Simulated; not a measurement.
# Ru4Se8, PBE: a self-consistent calculation at fixed positions

Program: an electronic-structure code (development build), plane waves with its own PAW datasets. The cell matches entry 1539207 of the Crystallography Open Database, at 1.035 times its volume per atom.

## Input

Lengths are in Å, energies in eV and positions fractional. Keys for the starting density, mixing and convergence are left out.

```yaml
crystal:
  lattice:
    - [5.988436, 0.0, 0.0]
    - [0.0, 5.988436, 0.0]
    - [0.0, 0.0, 5.988436]
  atoms:
    - { symbol: Ru, position: [0.0, 0.0, 0.0] }
    - { symbol: Ru, position: [0.5, 0.0, 0.5] }
    - { symbol: Ru, position: [0.5, 0.5, 0.0] }
    - { symbol: Ru, position: [0.0, 0.5, 0.5] }
    - { symbol: Se, position: [0.38, 0.38, 0.38] }
    - { symbol: Se, position: [0.12, 0.62, 0.88] }
    - { symbol: Se, position: [0.88, 0.12, 0.62] }
    - { symbol: Se, position: [0.62, 0.88, 0.12] }
    - { symbol: Se, position: [0.62, 0.62, 0.62] }
    - { symbol: Se, position: [0.88, 0.38, 0.12] }
    - { symbol: Se, position: [0.12, 0.88, 0.38] }
    - { symbol: Se, position: [0.38, 0.12, 0.88] }
kpoints:
  mp_grid: { grid: [3, 3, 3], shift: [0.5, 0.5, 0.5] }
magnetization:
  spin_polarized: false
scf:
  occupations: { method: fermi_dirac }
  lower_state_search: "off"
hamiltonian:
  pseudopotentials: { kind: paw }
  xc: pbe
basis:
  ecutwfc: 420
```

## Result

- Free energy: -67272.3795 eV per cell, -5606.0316 eV per atom (its zero depends on the PAW datasets)
- Energy extrapolated to zero smearing: -67272.3759 eV per cell
- Valence electrons: 192
- k-points at the start of the run: 4
- Spin: not polarised

Electrons near each atom are the smooth valence density's integral over a sphere (radii in Å: Ru 1.40, Se 1.40). The spheres may overlap, only waves up to 11 Å⁻¹ are summed, and the values aren't ionic charges.

| Atom | Electrons |
|---|---|
| Ru 1 | 15.37 |
| Ru 2 | 15.37 |
| Ru 3 | 15.37 |
| Ru 4 | 15.37 |
| Se 5 | 15.17 |
| Se 6 | 15.17 |
| Se 7 | 15.17 |
| Se 8 | 15.17 |
| Se 9 | 15.17 |
| Se 10 | 15.17 |
| Se 11 | 15.17 |
| Se 12 | 15.17 |

Long-wave Fourier components of the smooth valence density, as its integral over the cell times exp(-iG·r), in electrons:

| h k l | d, Å | Re | Im |
|---|---|---|---|
| 1 1 1 | 3.457 | 7.05 | 0.00 |
| 1 1 -1 | 3.457 | 7.05 | 0.00 |
| 1 -1 1 | 3.457 | 7.05 | 0.00 |
| 1 -1 -1 | 3.457 | 7.05 | 0.00 |
| 0 0 2 | 2.994 | 44.1 | 0.00 |
| 0 2 0 | 2.994 | 44.1 | 0.00 |
| 2 0 0 | 2.994 | 44.1 | 0.00 |
| 0 2 1 | 2.678 | 54.6 | 0.00 |
| 0 2 -1 | 2.678 | -54.6 | 0.00 |
| 1 0 2 | 2.678 | 54.6 | 0.00 |
| 1 0 -2 | 2.678 | -54.6 | 0.00 |
| 2 1 0 | 2.678 | 54.6 | 0.00 |
| 2 -1 0 | 2.678 | -54.6 | 0.00 |
| 1 1 2 | 2.445 | -37.2 | 0.00 |

This state isn't known to be the ground state.
